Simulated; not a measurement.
# Mn2Ga2Cl2, r2SCAN with spin-orbit coupling: a self-consistent calculation at fixed positions

Program: an electronic-structure code (development build), plane waves with its own PAW datasets. The cell is a known structure type with other elements put in, at an estimated volume. It was generated, and needn't be a real material.

## Input

Lengths are in Å, energies in eV and positions fractional. Keys for the starting density, mixing and convergence are left out.

```yaml
crystal:
  lattice:
    - [4.096491, 0.0, 0.0]
    - [0.0, 8.684562, 0.0]
    - [0.0, 0.0, 3.604912]
  atoms:
    - { symbol: Mn, position: [0.0, 0.097, 0.5], spin: 4.5, spin_axis: [0.0, 0.0, 1.0] }
    - { symbol: Mn, position: [0.5, 0.903, 0.0], spin: 4.5, spin_axis: [0.0, 0.0, 1.0] }
    - { symbol: Ga, position: [0.0, 0.917, 0.0] }
    - { symbol: Ga, position: [0.5, 0.083, 0.5] }
    - { symbol: Cl, position: [0.0, 0.305, 0.0] }
    - { symbol: Cl, position: [0.5, 0.695, 0.5] }
kpoints:
  mp_grid: { grid: [5, 2, 5], shift: [0.0, 0.5, 0.5] }
magnetization:
  noncollinear: true
  spin_orbit: true
scf:
  occupations: { method: fermi_dirac }
hamiltonian:
  pseudopotentials: { kind: paw_fr }
  xc: r2scan
basis:
  ecutwfc: 500
```

## Result

- Free energy: -17545.6326 eV per cell, -2924.2721 eV per atom (its zero depends on the PAW datasets)
- Energy extrapolated to zero smearing: -17545.5982 eV per cell
- Valence electrons: 70
- k-points at the start of the run: 9
- Spin: spinor wavefunctions
- Total spin moment of the cell: about (0.0, 0.0, 5.6) μB

Electrons near each atom are the smooth valence density's integral over a sphere (radii in Å: Mn 1.40, Ga 1.40, Cl 1.28). The spheres may overlap, only waves up to 11 Å⁻¹ are summed, and the values aren't ionic charges. The spin moments are the program's own, under a smooth weight round each atom that overlaps its neighbours', so an atom can show some of a neighbour's spin and they needn't add up to the total.

| Atom | Electrons | Spin moment (x, y, z), μB |
|---|---|---|
| Mn 1 | 15.07 | 0.00, 0.00, 2.75 |
| Mn 2 | 15.07 | 0.00, 0.00, 2.75 |
| Ga 3 | 12.97 | 0.00, 0.00, 0.06 |
| Ga 4 | 12.97 | 0.00, 0.00, 0.06 |
| Cl 5 | 6.15 | 0.00, 0.00, 0.07 |
| Cl 6 | 6.15 | 0.00, 0.00, 0.07 |

Long-wave Fourier components of the smooth valence density, as its integral over the cell times exp(-iG·r), in electrons:

| h k l | d, Å | Re | Im |
|---|---|---|---|
| 0 1 0 | 8.685 | 40.2 | 0.00 |
| 0 2 0 | 4.342 | 11.8 | 0.00 |
| 1 1 0 | 3.705 | 0.00 | -11.6 |
| 1 -1 0 | 3.705 | 0.00 | 11.6 |
| 0 1 1 | 3.329 | 0.00 | 14.5 |
| 0 1 -1 | 3.329 | 0.00 | 14.5 |
| 1 2 0 | 2.980 | 0.00 | 0.54 |
| 1 -2 0 | 2.980 | 0.00 | -0.54 |
| 0 3 0 | 2.895 | 0.98 | 0.00 |
| 0 2 1 | 2.774 | 0.00 | 37.6 |
| 0 2 -1 | 2.774 | 0.00 | 37.6 |
| 1 0 1 | 2.706 | 3.50 | 0.00 |
| 1 0 -1 | 2.706 | 3.50 | 0.00 |
| 1 1 1 | 2.584 | -2.86 | 0.00 |

This state isn't known to be the ground state.
